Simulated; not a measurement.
# BrBi2P4Yb, PBE: a self-consistent calculation at fixed positions

Program: an electronic-structure code (development build), plane waves with its own PAW datasets. The cell is a known structure type with other elements put in, then strained and with its atoms displaced. It was generated, and needn't be a real material.

## Input

Lengths are in Å, energies in eV and positions fractional. Keys for the starting density, mixing and convergence are left out.

```yaml
crystal:
  lattice:
    - [4.241747, -0.013514, -0.01828]
    - [-0.013514, 4.167653, 0.033503]
    - [-0.043362, 0.079473, 9.929491]
  atoms:
    - { symbol: Br, position: [0.998503, 0.998065, 0.500812] }
    - { symbol: Bi, position: [0.478803, 0.516083, 0.718215] }
    - { symbol: Bi, position: [0.502757, 0.521715, 0.266585] }
    - { symbol: P, position: [0.507626, 0.000155, 0.857981] }
    - { symbol: P, position: [0.995191, 0.51044, 0.851354] }
    - { symbol: P, position: [0.498275, 0.00408, 0.138492] }
    - { symbol: P, position: [0.993944, 0.513705, 0.147676] }
    - { symbol: Yb, position: [0.992316, 0.010649, 0.997962] }
kpoints:
  mp_grid: { grid: [4, 4, 2], shift: [0.0, 0.5, 0.0] }
magnetization:
  spin_polarized: false
scf:
  occupations: { method: fermi_dirac }
  lower_state_search: "off"
hamiltonian:
  pseudopotentials: { kind: paw }
  xc: pbe
basis:
  ecutwfc: 420
```

## Result

- Free energy: -44389.9584 eV per cell, -5548.7448 eV per atom (its zero depends on the PAW datasets)
- Energy extrapolated to zero smearing: -44389.9098 eV per cell
- Valence electrons: 81
- k-points at the start of the run: 16
- Spin: not polarised

Electrons near each atom are the smooth valence density's integral over a sphere (radii in Å: Br 1.40, Bi 1.40, P 1.39, Yb 1.40). The spheres may overlap, only waves up to 11 Å⁻¹ are summed, and the values aren't ionic charges.

| Atom | Electrons |
|---|---|
| Br 1 | 6.00 |
| Bi 2 | 13.02 |
| Bi 3 | 13.15 |
| P 4 | 4.82 |
| P 5 | 4.82 |
| P 6 | 4.92 |
| P 7 | 4.90 |
| Yb 8 | 22.78 |

Long-wave Fourier components of the smooth valence density, as its integral over the cell times exp(-iG·r), in electrons:

| h k l | d, Å | Re | Im |
|---|---|---|---|
| 0 0 1 | 9.928 | 23.4 | 0.20 |
| 0 0 2 | 4.964 | 0.62 | -1.65 |
| 1 0 0 | 4.242 | 3.27 | 0.10 |
| 0 1 0 | 4.167 | 3.31 | 1.58 |
| 1 0 -1 | 3.913 | 16.1 | 0.82 |
| 1 0 1 | 3.889 | 18.7 | 1.76 |
| 0 1 1 | 3.865 | 18.1 | -1.03 |
| 0 1 -1 | 3.821 | 17.3 | -1.81 |
| 0 0 3 | 3.309 | 13.5 | 1.64 |
| 1 0 -2 | 3.239 | 36.7 | -0.23 |
| 0 1 2 | 3.217 | 36.8 | -1.17 |
| 1 0 2 | 3.211 | 35.3 | 3.61 |
| 0 1 -2 | 3.167 | 36.1 | -4.94 |
| 1 -1 0 | 2.982 | 27.3 | 4.25 |

This state isn't known to be the ground state.
